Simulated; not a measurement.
# I6PdRb2Br, r2SCAN: a self-consistent calculation at fixed positions

Program: an electronic-structure code (development build), plane waves with its own PAW datasets. The cell is a crystal's, with a point defect. It was generated, and needn't be a real material.

## Input

Lengths are in Å, energies in eV and positions fractional. Keys for the starting density, mixing and convergence are left out.

```yaml
crystal:
  lattice:
    - [0.203291, 6.159146, 5.768438]
    - [5.938314, 0.280888, 5.690841]
    - [6.021903, 6.165139, 0.197298]
  atoms:
    - { symbol: I, position: [0.743099, 0.269008, 0.247001] }
    - { symbol: I, position: [0.248595, 0.769357, 0.214377] }
    - { symbol: I, position: [0.272822, 0.755605, 0.747014] }
    - { symbol: I, position: [0.763574, 0.203748, 0.788075] }
    - { symbol: I, position: [0.257988, 0.213351, 0.755878] }
    - { symbol: I, position: [0.761331, 0.770057, 0.192172] }
    - { symbol: Pd, position: [0.965639, 0.020285, 0.012047] }
    - { symbol: Rb, position: [0.261445, 0.253649, 0.243345] }
    - { symbol: Rb, position: [0.744803, 0.725177, 0.755768] }
    - { symbol: Br, position: [0.526692, 0.538354, 0.545333] }
kpoints:
  mp_grid: { grid: [3, 3, 3], shift: [0.5, 0.5, 0.5] }
magnetization:
  spin_polarized: false
scf:
  occupations: { method: fermi_dirac }
  lower_state_search: "off"
hamiltonian:
  pseudopotentials: { kind: paw }
  xc: r2scan
basis:
  ecutwfc: 500
```

## Result

- Free energy: -61508.8747 eV per cell, -6150.8875 eV per atom (its zero depends on the PAW datasets)
- Energy extrapolated to zero smearing: -61508.7899 eV per cell
- Valence electrons: 145
- k-points at the start of the run: 14
- Spin: not polarised

Electrons near each atom are the smooth valence density's integral over a sphere (radii in Å: I 1.40, Pd 1.40, Rb 1.40, Br 1.40). The spheres may overlap, only waves up to 11 Å⁻¹ are summed, and the values aren't ionic charges.

| Atom | Electrons |
|---|---|
| I 1 | 15.07 |
| I 2 | 15.06 |
| I 3 | 15.07 |
| I 4 | 15.10 |
| I 5 | 15.06 |
| I 6 | 15.10 |
| Pd 7 | 17.22 |
| Rb 8 | 7.42 |
| Rb 9 | 7.43 |
| Br 10 | 6.14 |

Long-wave Fourier components of the smooth valence density, as its integral over the cell times exp(-iG·r), in electrons:

| h k l | d, Å | Re | Im |
|---|---|---|---|
| 1 1 1 | 6.998 | 16.9 | 3.58 |
| 1 0 0 | 6.690 | 8.38 | 4.51 |
| 0 0 1 | 6.686 | 24.2 | 1.17 |
| 0 1 0 | 6.574 | 19.4 | -0.02 |
| 1 0 1 | 6.011 | 36.3 | 3.41 |
| 0 1 1 | 5.872 | 34.9 | 3.29 |
| 1 1 0 | 5.626 | 35.7 | -3.44 |
| 1 1 2 | 4.304 | 1.98 | 5.44 |
| 2 1 1 | 4.206 | 2.05 | -6.07 |
| 1 -1 0 | 4.104 | 4.04 | 3.61 |
| 1 2 1 | 4.102 | 3.14 | -1.12 |
| 1 0 -1 | 4.024 | 4.44 | 10.7 |
| 0 1 -1 | 4.016 | 8.12 | -1.71 |
| 2 1 2 | 3.700 | 1.08 | 3.79 |

This state isn't known to be the ground state.
